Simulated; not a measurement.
# La2Ga3Au4, PBE: a self-consistent calculation at fixed positions

Program: an electronic-structure code (development build), plane waves with its own PAW datasets. The cell is a crystal's, with a point defect. It was generated, and needn't be a real material.

## Input

Lengths are in Å, energies in eV and positions fractional. Keys for the starting density, mixing and convergence are left out.

```yaml
crystal:
  lattice:
    - [-2.198495, 2.475752, 5.357056]
    - [4.259221, -0.076266, -0.026202]
    - [2.045962, 6.516246, -5.033921]
  atoms:
    - { symbol: La, position: [0.947112, 0.021709, 0.005602] }
    - { symbol: La, position: [0.491015, 0.946396, 0.504406] }
    - { symbol: Ga, position: [0.099108, 0.350861, 0.340303] }
    - { symbol: Ga, position: [0.416003, 0.459301, 0.211272] }
    - { symbol: Ga, position: [0.901105, 0.625782, 0.670354] }
    - { symbol: Au, position: [0.084446, 0.228961, 0.610729] }
    - { symbol: Au, position: [0.571328, 0.20309, 0.146235] }
    - { symbol: Au, position: [0.319666, 0.775742, 0.828869] }
    - { symbol: Au, position: [0.907015, 0.838517, 0.364498] }
kpoints:
  mp_grid: { grid: [3, 5, 3], shift: [0.5, 0.0, 0.0] }
magnetization:
  spin_polarized: false
scf:
  occupations: { method: cold, width: 0.0105 }
  lower_state_search: "off"
hamiltonian:
  pseudopotentials: { kind: paw }
  xc: pbe
basis:
  ecutwfc: 420
```

## Result

- Free energy: -76445.5015 eV per cell, -8493.9446 eV per atom (its zero depends on the PAW datasets)
- Energy extrapolated to zero smearing: -76445.5015 eV per cell
- Valence electrons: 137
- k-points at the start of the run: 23
- Spin: not polarised

Electrons near each atom are the smooth valence density's integral over a sphere (radii in Å: La 1.40, Ga 1.40, Au 1.40). The spheres may overlap, only waves up to 11 Å⁻¹ are summed, and the values aren't ionic charges.

| Atom | Electrons |
|---|---|
| La 1 | 8.15 |
| La 2 | 8.22 |
| Ga 3 | 13.14 |
| Ga 4 | 13.23 |
| Ga 5 | 12.37 |
| Au 6 | 18.17 |
| Au 7 | 18.27 |
| Au 8 | 17.82 |
| Au 9 | 18.29 |

Long-wave Fourier components of the smooth valence density, as its integral over the cell times exp(-iG·r), in electrons:

| h k l | d, Å | Re | Im |
|---|---|---|---|
| 0 0 1 | 8.045 | -15.6 | -12.0 |
| 1 0 0 | 5.723 | 14.4 | -10.8 |
| 1 0 -1 | 5.253 | -41.9 | -14.1 |
| 1 0 1 | 4.236 | -15.7 | 12.1 |
| 0 0 2 | 4.022 | -18.5 | -6.63 |
| 1 -1 -1 | 3.959 | -10.6 | 11.6 |
| 0 1 0 | 3.932 | 3.57 | -4.15 |
| 1 -1 0 | 3.861 | 6.16 | 5.63 |
| 0 1 1 | 3.749 | -18.9 | 1.62 |
| 1 0 -2 | 3.705 | -3.40 | -2.93 |
| 0 1 -1 | 3.349 | 21.3 | -3.40 |
| 1 -1 -2 | 3.308 | 13.2 | 6.64 |
| 1 -1 1 | 3.142 | -14.4 | -24.7 |
| 0 1 2 | 3.036 | -12.2 | 2.72 |

This state isn't known to be the ground state.
